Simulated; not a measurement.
# NCu3, HSE06: a self-consistent calculation at fixed positions

Program: an electronic-structure code (development build), plane waves with its own PAW datasets. The cell matches entry 1010167 of the Crystallography Open Database, at 1.047 times its volume per atom.

## Input

Lengths are in Å, energies in eV and positions fractional. Keys for the starting density, mixing and convergence are left out.

```yaml
crystal:
  lattice:
    - [3.865972, 0.0, 0.0]
    - [0.0, 3.865972, 0.0]
    - [0.0, 0.0, 3.865972]
  atoms:
    - { symbol: "N", position: [0.0, 0.0, 0.0] }
    - { symbol: Cu, position: [0.5, 0.0, 0.0], spin: 1.0 }
    - { symbol: Cu, position: [0.0, 0.5, 0.0], spin: 1.0 }
    - { symbol: Cu, position: [0.0, 0.0, 0.5], spin: 1.0 }
kpoints:
  mp_grid: { grid: [3, 3, 3], shift: [0, 0, 0] }
magnetization:
  spin_polarized: true
scf:
  occupations: { method: fermi_dirac }
hamiltonian:
  pseudopotentials: { kind: paw }
  xc: hse06
basis:
  ecutwfc: 420
```

## Result

The hybrid ran on the mesh above. Its free energy and density were then corrected to a 5×5×5 mesh, by adding the change that a PBE run showed between the two meshes.

- Free energy: -20255.5648 eV per cell, -5063.8912 eV per atom (its zero depends on the PAW datasets)
- Valence electrons: 62
- k-points at the start of the run: 4
- Spin: collinear, with every site's spin moment under 0.01 μB

Electrons near each atom are the smooth valence density's integral over a sphere (radii in Å: N 1.02, Cu 1.40). The spheres may overlap, only waves up to 11 Å⁻¹ are summed, and the values aren't ionic charges.

| Atom | Electrons |
|---|---|
| N 1 | 5.02 |
| Cu 2 | 18.92 |
| Cu 3 | 18.92 |
| Cu 4 | 18.92 |

Long-wave Fourier components of the smooth valence density, as its integral over the cell times exp(-iG·r), in electrons:

| h k l | d, Å | Re | Im |
|---|---|---|---|
| 0 0 1 | 3.866 | 20.0 | 0.00 |
| 0 1 0 | 3.866 | 20.0 | 0.00 |
| 1 0 0 | 3.866 | 20.0 | 0.00 |
| 0 1 1 | 2.734 | -10.8 | 0.00 |
| 0 1 -1 | 2.734 | -10.8 | 0.00 |
| 1 0 1 | 2.734 | -10.8 | 0.00 |
| 1 0 -1 | 2.734 | -10.8 | 0.00 |
| 1 1 0 | 2.734 | -10.8 | 0.00 |
| 1 -1 0 | 2.734 | -10.8 | 0.00 |
| 1 1 1 | 2.232 | -34.8 | 0.00 |
| 1 1 -1 | 2.232 | -34.8 | 0.00 |
| 1 -1 1 | 2.232 | -34.8 | 0.00 |
| 1 -1 -1 | 2.232 | -34.8 | 0.00 |
| 0 0 2 | 1.933 | 35.4 | 0.00 |

This state isn't known to be the ground state.
